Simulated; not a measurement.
# LaPd, PBE: a self-consistent calculation at fixed positions

Program: an electronic-structure code (development build), plane waves with its own PAW datasets. The cell is a known structure type with other elements put in, at an estimated volume. It was generated, and needn't be a real material.

## Input

Lengths are in Å, energies in eV and positions fractional. Keys for the starting density, mixing and convergence are left out.

```yaml
crystal:
  lattice:
    - [0.0, 2.82530559, 2.82530559]
    - [2.82530559, 0.0, 2.82530559]
    - [2.82530559, 2.82530559, 0.0]
  atoms:
    - { symbol: La, position: [0.0, 0.0, 0.0] }
    - { symbol: Pd, position: [0.5, 0.5, 0.5] }
kpoints:
  mp_grid: { grid: [6, 6, 6], shift: [0.0, 0.0, 0.0] }
magnetization:
  spin_polarized: false
scf:
  occupations: { method: fermi_dirac, width: 0.0101 }
  lower_state_search: "off"
hamiltonian:
  pseudopotentials: { kind: paw }
  xc: pbe
basis:
  ecutwfc: 420
```

## Result

- Free energy: -13223.9147 eV per cell, -6611.9573 eV per atom (its zero depends on the PAW datasets)
- Energy extrapolated to zero smearing: -13223.9139 eV per cell
- Valence electrons: 29
- k-points at the start of the run: 16
- Spin: not polarised

Electrons near each atom are the smooth valence density's integral over a sphere (radii in Å: La 1.40, Pd 1.40). The spheres may overlap, only waves up to 11 Å⁻¹ are summed, and the values aren't ionic charges.

| Atom | Electrons |
|---|---|
| La 1 | 8.45 |
| Pd 2 | 17.57 |

Long-wave Fourier components of the smooth valence density, as the integral over the cell of the density times exp(-iG·r), in electrons:

| h k l | d, Å | Re | Im |
|---|---|---|---|
| 0 0 1 | 3.262 | -7.82 | 0.00 |
| 0 1 0 | 3.262 | -7.82 | 0.00 |
| 1 0 0 | 3.262 | -7.82 | 0.00 |
| 1 1 1 | 3.262 | -7.82 | 0.00 |
| 0 1 1 | 2.825 | 14.7 | 0.00 |
| 1 0 1 | 2.825 | 14.7 | 0.00 |
| 1 1 0 | 2.825 | 14.7 | 0.00 |
| 0 1 -1 | 1.998 | 8.74 | 0.00 |
| 1 0 -1 | 1.998 | 8.74 | 0.00 |
| 1 1 2 | 1.998 | 8.74 | 0.00 |
| 1 2 1 | 1.998 | 8.74 | 0.00 |
| 1 -1 0 | 1.998 | 8.74 | 0.00 |
| 2 1 1 | 1.998 | 8.74 | 0.00 |
| 0 1 2 | 1.704 | -4.96 | 0.00 |

This state isn't known to be the ground state.
